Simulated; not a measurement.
# Ga4La2, a composed functional: a self-consistent calculation at fixed positions

Program: an electronic-structure code (development build), plane waves with its own PAW datasets. The cell is a known structure type with other elements put in, at an estimated volume. It was generated, and needn't be a real material.

## Input

Lengths are in Å, energies in eV and positions fractional. Keys for the starting density, mixing and convergence are left out.

```yaml
crystal:
  lattice:
    - [0.0, 4.295747, 0.0]
    - [4.295747, 0.0, 0.0]
    - [2.147873, 2.147873, -7.08469]
  atoms:
    - { symbol: Ga, position: [0.416, 0.416, 0.168] }
    - { symbol: Ga, position: [0.166, 0.666, 0.668] }
    - { symbol: Ga, position: [0.334, 0.834, 0.332] }
    - { symbol: Ga, position: [0.584, 0.584, 0.832] }
    - { symbol: La, position: [0.0, 0.0, 0.0] }
    - { symbol: La, position: [0.75, 0.25, 0.5] }
kpoints:
  mp_grid: { grid: [5, 5, 3], shift: [0.5, 0.5, 0.5] }
magnetization:
  spin_polarized: false
scf:
  occupations: { method: fermi_dirac }
  lower_state_search: "off"
hamiltonian:
  pseudopotentials: { kind: paw }
  xc: { exchange: { slater: 0.26, b88: 0.74 }, correlation: pbesol }
basis:
  ecutwfc: 420
```

## Result

- Free energy: -27506.6608 eV per cell, -4584.4435 eV per atom (its zero depends on the PAW datasets)
- Energy extrapolated to zero smearing: -27506.5885 eV per cell
- Valence electrons: 74
- k-points at the start of the run: 24
- Spin: not polarised

Electrons near each atom are the smooth valence density's integral over a sphere (radii in Å: Ga 1.40, La 1.40). The spheres may overlap, only waves up to 11 Å⁻¹ are summed, and the values aren't ionic charges.

| Atom | Electrons |
|---|---|
| Ga 1 | 12.38 |
| Ga 2 | 12.38 |
| Ga 3 | 12.38 |
| Ga 4 | 12.38 |
| La 5 | 8.23 |
| La 6 | 8.23 |

Long-wave Fourier components of the smooth valence density, as its integral over the cell times exp(-iG·r), in electrons:

| h k l | d, Å | Re | Im |
|---|---|---|---|
| 0 1 1 | 4.111 | -12.1 | -12.1 |
| 1 0 1 | 4.111 | -12.1 | 12.1 |
| 0 1 0 | 4.111 | -12.1 | 12.1 |
| 1 0 0 | 4.111 | -12.1 | -12.1 |
| 0 0 2 | 3.542 | -10.2 | 0.00 |
| 0 1 2 | 3.178 | 4.55 | -4.55 |
| 0 1 -1 | 3.178 | 4.55 | 4.55 |
| 1 0 2 | 3.178 | 4.55 | 4.55 |
| 1 0 -1 | 3.178 | 4.55 | -4.55 |
| 1 1 0 | 2.792 | 24.2 | 0.00 |
| 1 1 2 | 2.792 | 24.2 | 0.00 |
| 1 -1 1 | 2.792 | 24.2 | 0.00 |
| 1 -1 -1 | 2.792 | 24.2 | 0.00 |
| 0 1 3 | 2.365 | 16.1 | 16.1 |

This state isn't known to be the ground state.
